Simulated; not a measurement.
# Hg3Ge2S8K2, a composed functional: a self-consistent calculation at fixed positions

Program: an electronic-structure code (development build), plane waves with its own PAW datasets. The cell is strained, with displaced atoms. It was generated, and needn't be a real material.

## Input

Lengths are in Å, energies in eV and positions fractional. Keys for the starting density, mixing and convergence are left out.

```yaml
crystal:
  lattice:
    - [4.724693, 4.06226, 0.069728]
    - [4.697648, -4.031223, 0.102346]
    - [0.594464, 0.040104, -9.381549]
  atoms:
    - { symbol: Hg, position: [0.630604, 0.360658, 0.495906] }
    - { symbol: Hg, position: [0.151362, 0.827682, 0.501887] }
    - { symbol: Hg, position: [0.471235, 0.510174, 0.998902] }
    - { symbol: Ge, position: [0.100922, 0.437826, 0.266742] }
    - { symbol: Ge, position: [0.565421, 0.915484, 0.732676] }
    - { symbol: S, position: [0.227815, 0.280878, 0.452151] }
    - { symbol: S, position: [0.750801, 0.775365, 0.528152] }
    - { symbol: S, position: [0.240815, 0.272855, 0.079558] }
    - { symbol: S, position: [0.713999, 0.755131, 0.934904] }
    - { symbol: S, position: [0.748006, 0.407164, 0.255282] }
    - { symbol: S, position: [0.616381, 0.26106, 0.745178] }
    - { symbol: S, position: [0.153377, 0.749452, 0.254486] }
    - { symbol: S, position: [0.241327, 0.827904, 0.738738] }
    - { symbol: K, position: [0.644397, 0.917965, 0.227482] }
    - { symbol: K, position: [0.064292, 0.383718, 0.764133] }
kpoints:
  mp_grid: { grid: [3, 3, 2], shift: [0.0, 0.0, 0.0] }
magnetization:
  spin_polarized: false
scf:
  occupations: { method: fermi_dirac, width: 0.0635 }
  lower_state_search: "off"
hamiltonian:
  pseudopotentials: { kind: paw }
  xc:
    exchange: { pbe: { weight: 1.0, kappa: 0.701, mu: 0.2519 } }
    correlation: pbe
basis:
  ecutwfc: 420
```

## Result

- Free energy: -60548.2872 eV per cell, -4036.5525 eV per atom (its zero depends on the PAW datasets)
- Energy extrapolated to zero smearing: -60548.2872 eV per cell
- Valence electrons: 154
- k-points at the start of the run: 10
- Spin: not polarised

Electrons near each atom are the smooth valence density's integral over a sphere (radii in Å: Hg 1.40, Ge 1.40, S 1.32, K 1.40). The spheres may overlap, only waves up to 11 Å⁻¹ are summed, and the values aren't ionic charges.

| Atom | Electrons |
|---|---|
| Hg 1 | 18.66 |
| Hg 2 | 18.73 |
| Hg 3 | 18.71 |
| Ge 4 | 13.91 |
| Ge 5 | 13.31 |
| S 6 | 5.48 |
| S 7 | 5.34 |
| S 8 | 5.52 |
| S 9 | 5.39 |
| S 10 | 5.44 |
| S 11 | 5.42 |
| S 12 | 5.64 |
| S 13 | 5.48 |
| K 14 | 7.88 |
| K 15 | 7.86 |

Long-wave Fourier components of the smooth valence density, as its integral over the cell times exp(-iG·r), in electrons:

| h k l | d, Å | Re | Im |
|---|---|---|---|
| 0 0 1 | 9.391 | -21.6 | -1.27 |
| 1 0 0 | 6.156 | -18.9 | -4.86 |
| 0 1 0 | 6.118 | -23.2 | 5.14 |
| 1 0 1 | 5.235 | -22.8 | -16.6 |
| 0 1 1 | 5.181 | -20.1 | 15.5 |
| 0 1 -1 | 5.073 | -7.20 | -17.5 |
| 1 0 -1 | 5.066 | -9.09 | 14.8 |
| 1 1 0 | 4.707 | 8.56 | 7.28 |
| 0 0 2 | 4.695 | 8.37 | 0.02 |
| 1 1 1 | 4.286 | -7.51 | -0.93 |
| 1 1 -1 | 4.134 | -20.9 | -3.47 |
| 1 -1 0 | 4.047 | -5.69 | -1.35 |
| 1 0 2 | 3.799 | -15.6 | 2.14 |
| 0 1 2 | 3.767 | -13.3 | -5.48 |

This state isn't known to be the ground state.
